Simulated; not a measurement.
# I2Cd4Ge6, PBE: a self-consistent calculation at fixed positions

Program: an electronic-structure code (development build), plane waves with its own PAW datasets. The cell is a known structure type with other elements put in, then strained and with its atoms displaced. It was generated, and needn't be a real material.

## Input

Lengths are in Å, energies in eV and positions fractional. Keys for the starting density, mixing and convergence are left out.

```yaml
crystal:
  lattice:
    - [4.234944, 4.668076, -0.019049]
    - [4.063673, -4.517478, 0.045509]
    - [1.421154, 0.078822, -7.614894]
  atoms:
    - { symbol: I, position: [0.642109, 0.898289, 0.947359] }
    - { symbol: I, position: [0.901487, 0.651021, 0.495764] }
    - { symbol: Cd, position: [0.2058, 0.897367, 0.992562] }
    - { symbol: Cd, position: [0.800052, 0.123645, 0.479807] }
    - { symbol: Cd, position: [0.631494, 0.359264, 0.94348] }
    - { symbol: Cd, position: [0.366789, 0.597977, 0.410904] }
    - { symbol: Ge, position: [0.153745, 0.061366, 0.676312] }
    - { symbol: Ge, position: [0.057494, 0.178067, 0.209746] }
    - { symbol: Ge, position: [0.024233, 0.43304, 0.933388] }
    - { symbol: Ge, position: [0.441427, 0.014339, 0.457234] }
    - { symbol: Ge, position: [0.407191, 0.307286, 0.240036] }
    - { symbol: Ge, position: [0.312006, 0.397594, 0.749696] }
kpoints:
  mp_grid: { grid: [3, 3, 3], shift: [0.5, 0.5, 0.5] }
magnetization:
  spin_polarized: false
scf:
  occupations: { method: fermi_dirac }
  lower_state_search: "off"
hamiltonian:
  pseudopotentials: { kind: paw }
  xc: pbe
basis:
  ecutwfc: 420
```

## Result

- Free energy: -73808.6263 eV per cell, -6150.7189 eV per atom (its zero depends on the PAW datasets)
- Energy extrapolated to zero smearing: -73808.5298 eV per cell
- Valence electrons: 198
- k-points at the start of the run: 14
- Spin: not polarised

Electrons near each atom are the smooth valence density's integral over a sphere (radii in Å: I 1.40, Cd 1.40, Ge 1.40). The spheres may overlap, only waves up to 11 Å⁻¹ are summed, and the values aren't ionic charges.

| Atom | Electrons |
|---|---|
| I 1 | 15.13 |
| I 2 | 15.10 |
| Cd 3 | 18.79 |
| Cd 4 | 18.92 |
| Cd 5 | 18.94 |
| Cd 6 | 18.92 |
| Ge 7 | 13.00 |
| Ge 8 | 13.08 |
| Ge 9 | 13.11 |
| Ge 10 | 13.23 |
| Ge 11 | 13.31 |
| Ge 12 | 13.16 |

Long-wave Fourier components of the smooth valence density, as its integral over the cell times exp(-iG·r), in electrons:

| h k l | d, Å | Re | Im |
|---|---|---|---|
| 0 0 1 | 7.619 | -1.49 | 0.59 |
| 1 0 0 | 6.203 | -6.63 | -20.0 |
| 0 1 0 | 5.999 | 7.99 | -26.0 |
| 1 0 1 | 5.197 | -3.21 | 4.64 |
| 0 1 1 | 5.023 | -6.97 | -8.47 |
| 1 -1 0 | 4.590 | 3.29 | 1.26 |
| 1 0 -1 | 4.499 | 2.44 | -9.04 |
| 0 1 -1 | 4.455 | -0.60 | -5.00 |
| 1 1 0 | 4.080 | 10.4 | 3.04 |
| 1 -1 1 | 3.957 | 5.50 | -19.1 |
| 1 -1 -1 | 3.907 | -11.7 | -16.3 |
| 1 1 1 | 3.900 | 1.79 | -24.6 |
| 0 0 2 | 3.809 | 48.9 | 35.5 |
| 1 0 2 | 3.481 | -12.2 | 12.5 |

This state isn't known to be the ground state.
